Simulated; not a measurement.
# Ir4BHg4, PBE: a self-consistent calculation at fixed positions

Program: an electronic-structure code (development build), plane waves with its own PAW datasets. The cell is a crystal's, with a point defect. It was generated, and needn't be a real material.

## Input

Lengths are in Å, energies in eV and positions fractional. Keys for the starting density, mixing and convergence are left out.

```yaml
crystal:
  lattice:
    - [-0.076935, -0.049013, 3.533526]
    - [4.773811, -5.008236, 1.726425]
    - [4.764917, 4.922407, -1.94872]
  atoms:
    - { symbol: Ir, position: [0.997022, 0.025449, 0.0094] }
    - { symbol: Ir, position: [0.316869, 0.045022, 0.70187] }
    - { symbol: B, position: [0.349939, 0.344115, 0.090091] }
    - { symbol: Ir, position: [0.71801, 0.937299, 0.306151] }
    - { symbol: Ir, position: [0.620741, 0.688853, 0.9455] }
    - { symbol: Hg, position: [0.011211, 0.2503, 0.357233] }
    - { symbol: Hg, position: [0.23908, 0.639736, 0.238096] }
    - { symbol: Hg, position: [0.920737, 0.764223, 0.648543] }
    - { symbol: Hg, position: [0.632429, 0.356768, 0.748255] }
kpoints:
  mp_grid: { grid: [6, 3, 3], shift: [0.0, 0.0, 0.5] }
magnetization:
  spin_polarized: false
scf:
  occupations: { method: fermi_dirac }
  lower_state_search: "off"
hamiltonian:
  pseudopotentials: { kind: paw }
  xc: pbe
basis:
  ecutwfc: 420
```

## Result

- Free energy: -103141.7815 eV per cell, -11460.1979 eV per atom (its zero depends on the PAW datasets)
- Energy extrapolated to zero smearing: -103141.6261 eV per cell
- Valence electrons: 151
- k-points at the start of the run: 28
- Spin: not polarised

Electrons near each atom are the smooth valence density's integral over a sphere (radii in Å: Ir 1.40, B 1.15, Hg 1.40). The spheres may overlap, only waves up to 11 Å⁻¹ are summed, and the values aren't ionic charges.

| Atom | Electrons |
|---|---|
| Ir 1 | 15.75 |
| Ir 2 | 15.88 |
| B 3 | 2.22 |
| Ir 4 | 15.89 |
| Ir 5 | 15.89 |
| Hg 6 | 18.68 |
| Hg 7 | 18.85 |
| Hg 8 | 18.80 |
| Hg 9 | 18.67 |

Long-wave Fourier components of the smooth valence density, as its integral over the cell times exp(-iG·r), in electrons:

| h k l | d, Å | Re | Im |
|---|---|---|---|
| 0 1 0 | 6.923 | 15.4 | 10.9 |
| 0 0 1 | 6.795 | 0.98 | 3.59 |
| 0 1 -1 | 4.939 | -4.97 | 9.02 |
| 0 1 1 | 4.765 | 0.54 | 9.35 |
| 0 2 0 | 3.462 | -13.8 | -5.57 |
| 0 0 2 | 3.398 | -31.7 | 3.12 |
| 1 0 -1 | 3.360 | 2.38 | 17.4 |
| 1 1 -1 | 3.355 | 6.77 | -6.39 |
| 1 0 0 | 3.294 | 12.5 | 9.22 |
| 1 1 0 | 3.262 | 9.88 | -0.45 |
| 0 2 -1 | 3.130 | 24.7 | -10.4 |
| 0 1 -2 | 3.094 | -7.33 | 6.17 |
| 0 2 1 | 3.041 | 0.74 | -14.0 |
| 0 1 2 | 3.008 | 21.4 | 1.83 |

This state isn't known to be the ground state.
